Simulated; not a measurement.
# PdRb2Cl6, r2SCAN: a self-consistent calculation at fixed positions

Program: an electronic-structure code (development build), plane waves with its own PAW datasets. The cell is a known structure type with other elements put in, then strained and with its atoms displaced. It was generated, and needn't be a real material.

## Input

Lengths are in Å, energies in eV and positions fractional. Keys for the starting density, mixing and convergence are left out.

```yaml
crystal:
  lattice:
    - [0.057106, 4.959855, 4.842598]
    - [4.895954, 0.073997, 4.825708]
    - [4.960058, 5.007068, 0.009893]
  atoms:
    - { symbol: Pd, position: [0.999365, 0.006992, 0.007832] }
    - { symbol: Rb, position: [0.240323, 0.269032, 0.246624] }
    - { symbol: Rb, position: [0.755324, 0.746147, 0.734789] }
    - { symbol: Cl, position: [0.757895, 0.256047, 0.232144] }
    - { symbol: Cl, position: [0.241354, 0.760682, 0.221856] }
    - { symbol: Cl, position: [0.26052, 0.759956, 0.742117] }
    - { symbol: Cl, position: [0.740549, 0.237177, 0.782182] }
    - { symbol: Cl, position: [0.247519, 0.27262, 0.729899] }
    - { symbol: Cl, position: [0.744496, 0.751956, 0.253158] }
kpoints:
  mp_grid: { grid: [3, 3, 3], shift: [0.0, 0.0, 0.0] }
magnetization:
  spin_polarized: false
scf:
  occupations: { method: tetrahedron }
  lower_state_search: "off"
hamiltonian:
  pseudopotentials: { kind: paw }
  xc: r2scan
basis:
  ecutwfc: 500
```

## Result

- Free energy: -20055.1743 eV per cell, -2228.3527 eV per atom (its zero depends on the PAW datasets)
- Valence electrons: 78
- k-points at the start of the run: 14
- Spin: not polarised

Electrons near each atom are the smooth valence density's integral over a sphere (radii in Å: Pd 1.40, Rb 1.40, Cl 1.28). The spheres may overlap, only waves up to 11 Å⁻¹ are summed, and the values aren't ionic charges.

| Atom | Electrons |
|---|---|
| Pd 1 | 17.25 |
| Rb 2 | 7.46 |
| Rb 3 | 7.46 |
| Cl 4 | 6.20 |
| Cl 5 | 6.25 |
| Cl 6 | 6.14 |
| Cl 7 | 6.19 |
| Cl 8 | 6.14 |
| Cl 9 | 6.14 |

Long-wave Fourier components of the smooth valence density, as the integral over the cell of the density times exp(-iG·r), in electrons:

| h k l | d, Å | Re | Im |
|---|---|---|---|
| 1 1 1 | 5.701 | 18.3 | -1.26 |
| 0 0 1 | 5.685 | 16.7 | -0.77 |
| 1 0 0 | 5.615 | 15.9 | 0.06 |
| 0 1 0 | 5.589 | 14.8 | -0.57 |
| 1 0 1 | 4.945 | 13.0 | -0.99 |
| 0 1 1 | 4.898 | 12.7 | -2.19 |
| 1 1 0 | 4.829 | 12.6 | -0.07 |
| 1 1 2 | 3.524 | 14.3 | -1.27 |
| 2 1 1 | 3.465 | 13.9 | -2.53 |
| 0 1 -1 | 3.446 | 14.2 | -1.10 |
| 1 0 -1 | 3.442 | 13.8 | 2.20 |
| 1 -1 0 | 3.438 | 13.7 | 1.68 |
| 1 2 1 | 3.436 | 13.7 | -0.17 |
| 2 1 2 | 2.997 | 9.91 | -1.76 |

This state isn't known to be the ground state.
